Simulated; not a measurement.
# Tb2Br2O4H4, PBE +U: a self-consistent calculation at fixed positions

Program: an electronic-structure code (development build), plane waves with its own PAW datasets. The cell is a known structure type with other elements put in, at an estimated volume. It was generated, and needn't be a real material.

## Input

Lengths are in Å, energies in eV and positions fractional. Keys for the starting density, mixing and convergence are left out.

```yaml
crystal:
  lattice:
    - [6.344228, 0.0, 0.0]
    - [0.0, 3.824852, 0.0]
    - [-2.380104, 0.0, 6.441858]
  atoms:
    - { symbol: Tb, position: [0.29844, 0.25, 0.1233] }
    - { symbol: Tb, position: [0.70156, 0.75, 0.8767] }
    - { symbol: Br, position: [0.2416, 0.75, 0.4347] }
    - { symbol: Br, position: [0.7584, 0.25, 0.5653] }
    - { symbol: O, position: [0.1009, 0.75, 0.9135] }
    - { symbol: O, position: [0.8991, 0.25, 0.0865] }
    - { symbol: H, position: [0.1189, 0.75, 0.773] }
    - { symbol: H, position: [0.8811, 0.25, 0.227] }
    - { symbol: O, position: [0.5619, 0.75, 0.1646] }
    - { symbol: O, position: [0.4381, 0.25, 0.8354] }
    - { symbol: H, position: [0.687, 0.75, 0.3042] }
    - { symbol: H, position: [0.313, 0.25, 0.6958] }
kpoints:
  mp_grid: { grid: [3, 5, 3], shift: [0.5, 0.5, 0.5] }
magnetization:
  spin_polarized: false
scf:
  occupations: { method: cold, width: 0.0502 }
hamiltonian:
  pseudopotentials: { kind: paw }
  xc: pbe
  hubbard:
    projectors: all-electron-ortho-atomic
    sites: [{ species: Tb, l: f, u_eff: 5.59 }]
basis:
  ecutwfc: 420
```

## Result

- Free energy: -27786.7051 eV per cell, -2315.5588 eV per atom (its zero depends on the PAW datasets)
- Energy extrapolated to zero smearing: -27786.7051 eV per cell
- Valence electrons: 80
- k-points at the start of the run: 15
- Spin: not polarised

Electrons near each atom are the smooth valence density's integral over a sphere (radii in Å: Tb 1.40, Br 1.40, O 0.95, H 0.66). The spheres may overlap, only waves up to 11 Å⁻¹ are summed, and the values aren't ionic charges.

| Atom | Electrons |
|---|---|
| Tb 1 | 16.58 |
| Tb 2 | 16.58 |
| Br 3 | 6.15 |
| Br 4 | 6.15 |
| O 5 | 5.81 |
| O 6 | 5.81 |
| H 7 | 0.95 |
| H 8 | 0.95 |
| O 9 | 5.81 |
| O 10 | 5.81 |
| H 11 | 0.95 |
| H 12 | 0.95 |

Eigenvalues of the Hubbard occupation matrices (for one spin):

- Tb 1 4f: 0.02 0.02 0.02 1.00 1.00 1.00 1.00
- Tb 2 4f: 0.02 0.02 0.02 1.00 1.00 1.00 1.00

Long-wave Fourier components of the smooth valence density, as its integral over the cell times exp(-iG·r), in electrons:

| h k l | d, Å | Re | Im |
|---|---|---|---|
| 0 0 1 | 6.442 | 28.2 | 0.00 |
| 1 0 0 | 5.951 | -9.85 | 0.00 |
| 1 0 -1 | 5.403 | 11.3 | 0.00 |
| 1 0 1 | 3.768 | -16.3 | 0.00 |
| 1 0 -2 | 3.362 | 18.2 | 0.00 |
| 0 1 1 | 3.289 | -11.2 | 0.00 |
| 0 1 -1 | 3.289 | 11.2 | 0.00 |
| 0 0 2 | 3.221 | 2.98 | 0.00 |
| 1 1 0 | 3.218 | -14.8 | 0.00 |
| 1 -1 0 | 3.218 | 14.8 | 0.00 |
| 2 0 -1 | 3.148 | -10.7 | 0.00 |
| 1 1 -1 | 3.122 | -11.1 | 0.00 |
| 1 -1 -1 | 3.122 | 11.1 | 0.00 |
| 2 0 0 | 2.975 | -15.9 | 0.00 |

This state isn't known to be the ground state.
